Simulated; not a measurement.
# TaCuN2, a composed functional: a self-consistent calculation at fixed positions

Program: an electronic-structure code (development build), plane waves with its own PAW datasets. The cell is strained, with displaced atoms. It was generated, and needn't be a real material.

## Input

Lengths are in Å, energies in eV and positions fractional. Keys for the starting density, mixing and convergence are left out.

```yaml
crystal:
  lattice:
    - [3.176192, -0.014134, -0.027911]
    - [-1.600336, 2.840923, 0.011515]
    - [-0.043575, -1.894459, 5.857077]
  atoms:
    - { symbol: Ta, position: [0.486066, 0.963351, 0.503032] }
    - { symbol: Cu, position: [0.042012, 0.012722, 0.023792] }
    - { symbol: "N", position: [0.108702, 0.204254, 0.359984] }
    - { symbol: "N", position: [0.8839, 0.744909, 0.64246] }
kpoints:
  mp_grid: { grid: [3, 3, 1], shift: [0, 0, 0] }
magnetization:
  spin_polarized: false
scf:
  occupations: { method: fermi_dirac, width: 0.0258 }
hamiltonian:
  pseudopotentials: { kind: paw }
  xc: { preset: r2scan0, exx: 0.167 }
basis:
  ecutwfc: 500
```

## Result

The hybrid ran on the mesh above. Its free energy and density were then corrected to a 7×7×3 mesh, by adding the change that an r2SCAN run showed between the two meshes.

- Free energy: -17341.9277 eV per cell, -4335.4819 eV per atom (its zero depends on the PAW datasets)
- Valence electrons: 42
- k-points at the start of the run: 5
- Spin: not polarised

Electrons near each atom are the smooth valence density's integral over a sphere (radii in Å: Ta 1.40, Cu 1.40, N 1.02). The spheres may overlap, only waves up to 11 Å⁻¹ are summed, and the values aren't ionic charges.

| Atom | Electrons |
|---|---|
| Ta 1 | 11.82 |
| Cu 2 | 18.38 |
| N 3 | 5.19 |
| N 4 | 5.17 |

Long-wave Fourier components of the smooth valence density, as its integral over the cell times exp(-iG·r), in electrons:

| h k l | d, Å | Re | Im |
|---|---|---|---|
| 0 0 1 | 5.855 | 1.07 | -2.37 |
| 0 0 2 | 2.927 | 18.7 | -4.50 |
| 0 1 -1 | 2.798 | 12.9 | 0.29 |
| 1 -1 0 | 2.753 | 12.9 | -2.39 |
| 1 0 0 | 2.720 | 12.7 | -4.03 |
| 0 1 0 | 2.695 | 20.1 | 0.31 |
| 1 0 -1 | 2.645 | 19.2 | -0.97 |
| 1 -1 1 | 2.640 | 18.6 | -5.41 |
| 0 1 -2 | 2.383 | 11.8 | 3.13 |
| 1 -1 -1 | 2.365 | 12.2 | -0.31 |
| 1 0 1 | 2.320 | 10.9 | -4.90 |
| 0 1 1 | 2.204 | 3.66 | -4.35 |
| 1 0 -2 | 2.188 | 4.29 | -0.22 |
| 1 -1 2 | 2.165 | 2.91 | -4.35 |

This state isn't known to be the ground state.
